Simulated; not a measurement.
# Pb4Y2, r2SCAN with spin-orbit coupling: a self-consistent calculation at fixed positions

Program: an electronic-structure code (development build), plane waves with its own PAW datasets. The cell is strained, with displaced atoms. It was generated, and needn't be a real material.

## Input

Lengths are in Å, energies in eV and positions fractional. Keys for the starting density, mixing and convergence are left out.

```yaml
crystal:
  lattice:
    - [4.601685, 0.024944, -0.000422]
    - [2.255723, -8.22965, -0.033344]
    - [0.000413, -0.017915, -4.429412]
  atoms:
    - { symbol: Pb, position: [0.436522, 0.143911, 0.785993] }
    - { symbol: Pb, position: [0.609819, 0.873563, 0.229644] }
    - { symbol: "Y", position: [0.111039, 0.796983, 0.793136] }
    - { symbol: "Y", position: [0.848145, 0.191725, 0.249506] }
    - { symbol: Pb, position: [0.798518, 0.463842, 0.776105] }
    - { symbol: Pb, position: [0.239411, 0.478819, 0.301127] }
kpoints:
  mp_grid: { grid: [4, 3, 4], shift: [0.0, 0.5, 0.0] }
magnetization:
  noncollinear: true
  spin_orbit: true
scf:
  occupations: { method: fermi_dirac }
hamiltonian:
  pseudopotentials: { kind: paw_fr }
  xc: r2scan
basis:
  ecutwfc: 500
```

## Result

- Free energy: -55262.4067 eV per cell, -9210.4011 eV per atom (its zero depends on the PAW datasets)
- Energy extrapolated to zero smearing: -55262.3454 eV per cell
- Valence electrons: 78
- k-points at the start of the run: 26
- Spin: spinor wavefunctions, with every site's spin moment under 0.01 μB

Electrons near each atom are the smooth valence density's integral over a sphere (radii in Å: Pb 1.40, Y 1.40). The spheres may overlap, only waves up to 11 Å⁻¹ are summed, and the values aren't ionic charges.

| Atom | Electrons |
|---|---|
| Pb 1 | 12.23 |
| Pb 2 | 12.24 |
| Y 3 | 8.76 |
| Y 4 | 8.90 |
| Pb 5 | 12.18 |
| Pb 6 | 12.17 |

Long-wave Fourier components of the smooth valence density, as its integral over the cell times exp(-iG·r), in electrons:

| h k l | d, Å | Re | Im |
|---|---|---|---|
| 0 1 0 | 8.242 | -1.92 | -5.26 |
| 1 0 0 | 4.445 | -3.70 | 3.48 |
| 0 0 1 | 4.429 | 4.08 | -0.17 |
| 1 1 0 | 4.420 | -8.63 | 5.91 |
| 0 2 0 | 4.121 | 4.70 | 6.35 |
| 0 1 1 | 3.915 | 6.63 | -0.67 |
| 0 1 -1 | 3.889 | 1.66 | 2.51 |
| 1 -1 0 | 3.547 | -12.8 | 0.96 |
| 1 2 0 | 3.509 | -6.23 | 1.90 |
| 1 0 -1 | 3.140 | -1.89 | 1.10 |
| 1 0 1 | 3.134 | -0.15 | 4.44 |
| 1 1 1 | 3.132 | 5.48 | -1.17 |
| 1 1 -1 | 3.125 | -7.22 | -3.17 |
| 0 2 1 | 3.029 | 4.28 | -2.06 |

This state isn't known to be the ground state.
